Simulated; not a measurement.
# GaBrBi2O4, revPBE: a self-consistent calculation at fixed positions

Program: an electronic-structure code (development build), plane waves with its own PAW datasets. The cell is a known structure type with other elements put in, at an estimated volume. It was generated, and needn't be a real material.

## Input

Lengths are in Å, energies in eV and positions fractional. Keys for the starting density, mixing and convergence are left out.

```yaml
crystal:
  lattice:
    - [3.840248, 0.0, 0.0]
    - [0.0, 3.840248, 0.0]
    - [0.0, 0.0, 9.068175]
  atoms:
    - { symbol: Ga, position: [0.0, 0.0, 0.0] }
    - { symbol: Br, position: [0.0, 0.0, 0.5] }
    - { symbol: Bi, position: [0.5, 0.5, 0.7277] }
    - { symbol: Bi, position: [0.5, 0.5, 0.2723] }
    - { symbol: O, position: [0.5, 0.0, 0.85] }
    - { symbol: O, position: [0.0, 0.5, 0.85] }
    - { symbol: O, position: [0.5, 0.0, 0.15] }
    - { symbol: O, position: [0.0, 0.5, 0.15] }
kpoints:
  mp_grid: { grid: [5, 5, 2], shift: [0.0, 0.0, 0.5] }
magnetization:
  spin_polarized: false
scf:
  occupations: { method: fermi_dirac }
  lower_state_search: "off"
hamiltonian:
  pseudopotentials: { kind: paw }
  xc: revpbe
basis:
  ecutwfc: 420
```

## Result

- Free energy: -33663.7879 eV per cell, -4207.9735 eV per atom (its zero depends on the PAW datasets)
- Energy extrapolated to zero smearing: -33663.7878 eV per cell
- Valence electrons: 74
- k-points at the start of the run: 6
- Spin: not polarised

Electrons near each atom are the smooth valence density's integral over a sphere (radii in Å: Ga 1.40, Br 1.40, Bi 1.40, O 0.95). The spheres may overlap, only waves up to 11 Å⁻¹ are summed, and the values aren't ionic charges.

| Atom | Electrons |
|---|---|
| Ga 1 | 11.50 |
| Br 2 | 6.11 |
| Bi 3 | 12.79 |
| Bi 4 | 12.79 |
| O 5 | 5.63 |
| O 6 | 5.63 |
| O 7 | 5.63 |
| O 8 | 5.63 |

Long-wave Fourier components of the smooth valence density, as its integral over the cell times exp(-iG·r), in electrons:

| h k l | d, Å | Re | Im |
|---|---|---|---|
| 0 0 1 | 9.068 | 15.8 | 0.00 |
| 0 0 2 | 4.534 | -11.9 | 0.00 |
| 0 1 0 | 3.840 | -5.26 | 0.00 |
| 1 0 0 | 3.840 | -5.26 | 0.00 |
| 0 1 1 | 3.536 | 8.58 | 0.00 |
| 0 1 -1 | 3.536 | 8.58 | 0.00 |
| 1 0 1 | 3.536 | 8.58 | 0.00 |
| 1 0 -1 | 3.536 | 8.58 | 0.00 |
| 0 0 3 | 3.023 | -4.60 | 0.00 |
| 0 1 2 | 2.930 | 26.3 | 0.00 |
| 0 1 -2 | 2.930 | 26.3 | 0.00 |
| 1 0 2 | 2.930 | 26.3 | 0.00 |
| 1 0 -2 | 2.930 | 26.3 | 0.00 |
| 1 1 0 | 2.716 | 8.07 | 0.00 |

This state isn't known to be the ground state.
